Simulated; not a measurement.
# Li2B2H8, a composed functional: a self-consistent calculation at fixed positions

Program: an electronic-structure code (development build), plane waves with its own PAW datasets. The cell is strained, with displaced atoms. It was generated, and needn't be a real material.

## Input

Lengths are in Å, energies in eV and positions fractional. Keys for the starting density, mixing and convergence are left out.

```yaml
crystal:
  lattice:
    - [2.159222, 3.831372, -0.028803]
    - [-2.172607, 3.8391, -0.033804]
    - [0.008141, -0.05884, 7.086832]
  atoms:
    - { symbol: Li, position: [0.344825, 0.329456, 0.995332] }
    - { symbol: Li, position: [0.663971, 0.661997, 0.493071] }
    - { symbol: B, position: [0.327369, 0.340502, 0.56432] }
    - { symbol: B, position: [0.667149, 0.66875, 0.076057] }
    - { symbol: H, position: [0.331682, 0.326685, 0.415872] }
    - { symbol: H, position: [0.653919, 0.674419, 0.915437] }
    - { symbol: H, position: [0.193941, 0.203745, 0.621115] }
    - { symbol: H, position: [0.798843, 0.396848, 0.115599] }
    - { symbol: H, position: [0.59712, 0.194889, 0.631778] }
    - { symbol: H, position: [0.788139, 0.802508, 0.123525] }
    - { symbol: H, position: [0.206673, 0.581491, 0.627771] }
    - { symbol: H, position: [0.411018, 0.794359, 0.126291] }
kpoints:
  mp_grid: { grid: [5, 5, 3], shift: [0.5, 0.0, 0.5] }
magnetization:
  spin_polarized: false
scf:
  occupations: { method: fermi_dirac, width: 0.0142 }
  lower_state_search: "off"
hamiltonian:
  pseudopotentials: { kind: paw }
  xc: { exchange: slater, correlation: vwn5 }
basis:
  ecutwfc: 420
```

## Result

- Free energy: -827.7714 eV per cell, -68.9810 eV per atom (its zero depends on the PAW datasets)
- Energy extrapolated to zero smearing: -827.7714 eV per cell
- Valence electrons: 20
- k-points at the start of the run: 38
- Spin: not polarised

Electrons near each atom are the smooth valence density's integral over a sphere (radii in Å: Li 1.40, B 1.15, H 0.66). The spheres may overlap, only waves up to 11 Å⁻¹ are summed, and the values aren't ionic charges.

| Atom | Electrons |
|---|---|
| Li 1 | 2.30 |
| Li 2 | 2.31 |
| B 3 | 4.27 |
| B 4 | 4.32 |
| H 5 | 0.88 |
| H 6 | 0.80 |
| H 7 | 0.82 |
| H 8 | 0.87 |
| H 9 | 0.82 |
| H 10 | 0.91 |
| H 11 | 0.92 |
| H 12 | 0.91 |

Long-wave Fourier components of the smooth valence density, as its integral over the cell times exp(-iG·r), in electrons:

| h k l | d, Å | Re | Im |
|---|---|---|---|
| 0 0 1 | 7.086 | -0.04 | -0.15 |
| 1 1 0 | 3.835 | -5.12 | -0.04 |
| 0 1 0 | 3.777 | -5.13 | -0.05 |
| 1 0 0 | 3.766 | -5.29 | 0.04 |
| 0 0 2 | 3.543 | 7.07 | -6.01 |
| 1 1 -1 | 3.396 | 2.34 | -2.21 |
| 1 1 1 | 3.350 | -2.12 | -1.96 |
| 0 1 -1 | 3.347 | -1.99 | 2.16 |
| 1 0 -1 | 3.334 | -2.40 | 2.19 |
| 0 1 1 | 3.320 | 2.38 | 2.11 |
| 1 0 1 | 3.317 | 1.92 | 2.40 |
| 1 1 -2 | 2.624 | -2.62 | -0.68 |
| 0 1 -2 | 2.597 | -2.86 | -0.84 |
| 1 0 -2 | 2.588 | -2.87 | -0.60 |

This state isn't known to be the ground state.
